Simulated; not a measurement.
# FeSnBi2S4, r2SCAN: a self-consistent calculation at fixed positions

Program: an electronic-structure code (development build), plane waves with its own PAW datasets. The cell is a known structure type with other elements put in, then strained and with its atoms displaced. It was generated, and needn't be a real material.

## Input

Lengths are in Å, energies in eV and positions fractional. Keys for the starting density, mixing and convergence are left out.

```yaml
crystal:
  lattice:
    - [0.015149, 5.929174, -0.019552]
    - [5.906308, 0.015149, -0.04311]
    - [3.001886, 2.990828, -5.721171]
  atoms:
    - { symbol: Fe, position: [0.987343, 0.028084, 0.99001] }
    - { symbol: Sn, position: [0.490156, 0.490364, 0.012846] }
    - { symbol: Bi, position: [0.253485, 0.750831, 0.492482] }
    - { symbol: Bi, position: [0.749432, 0.278176, 0.483924] }
    - { symbol: S, position: [0.375724, 0.383355, 0.723872] }
    - { symbol: S, position: [0.612554, 0.116907, 0.248066] }
    - { symbol: S, position: [0.901836, 0.867846, 0.731314] }
    - { symbol: S, position: [0.09125, 0.640105, 0.269305] }
kpoints:
  mp_grid: { grid: [4, 4, 3], shift: [0.5, 0.5, 0.0] }
magnetization:
  spin_polarized: false
scf:
  occupations: { method: fermi_dirac }
  lower_state_search: "off"
hamiltonian:
  pseudopotentials: { kind: paw }
  xc: r2scan
basis:
  ecutwfc: 500
```

## Result

- Free energy: -38964.2483 eV per cell, -4870.5310 eV per atom (its zero depends on the PAW datasets)
- Energy extrapolated to zero smearing: -38964.1015 eV per cell
- Valence electrons: 84
- k-points at the start of the run: 24
- Spin: not polarised

Electrons near each atom are the smooth valence density's integral over a sphere (radii in Å: Fe 1.40, Sn 1.40, Bi 1.40, S 1.32). The spheres may overlap, only waves up to 11 Å⁻¹ are summed, and the values aren't ionic charges.

| Atom | Electrons |
|---|---|
| Fe 1 | 15.19 |
| Sn 2 | 12.20 |
| Bi 3 | 13.09 |
| Bi 4 | 12.96 |
| S 5 | 5.54 |
| S 6 | 5.55 |
| S 7 | 5.45 |
| S 8 | 5.54 |

Long-wave Fourier components of the smooth valence density, as its integral over the cell times exp(-iG·r), in electrons:

| h k l | d, Å | Re | Im |
|---|---|---|---|
| 0 0 1 | 5.689 | -0.03 | -1.88 |
| 0 1 1 | 5.273 | 4.83 | -2.52 |
| 1 0 1 | 5.272 | 4.28 | 2.97 |
| 1 0 0 | 5.244 | 3.42 | 0.35 |
| 0 1 0 | 5.211 | 0.86 | -2.17 |
| 1 1 1 | 4.195 | 2.67 | 0.65 |
| 1 -1 0 | 4.174 | 2.58 | -0.26 |
| 1 1 2 | 3.401 | 40.1 | -11.7 |
| 1 -1 -1 | 3.374 | 38.3 | -9.01 |
| 1 -1 1 | 3.356 | 36.5 | 18.3 |
| 1 1 0 | 3.353 | 38.0 | 10.7 |
| 0 1 2 | 3.213 | 1.77 | -0.53 |
| 1 0 2 | 3.204 | 1.65 | 3.80 |
| 1 0 -1 | 3.186 | 2.18 | -0.79 |

This state isn't known to be the ground state.
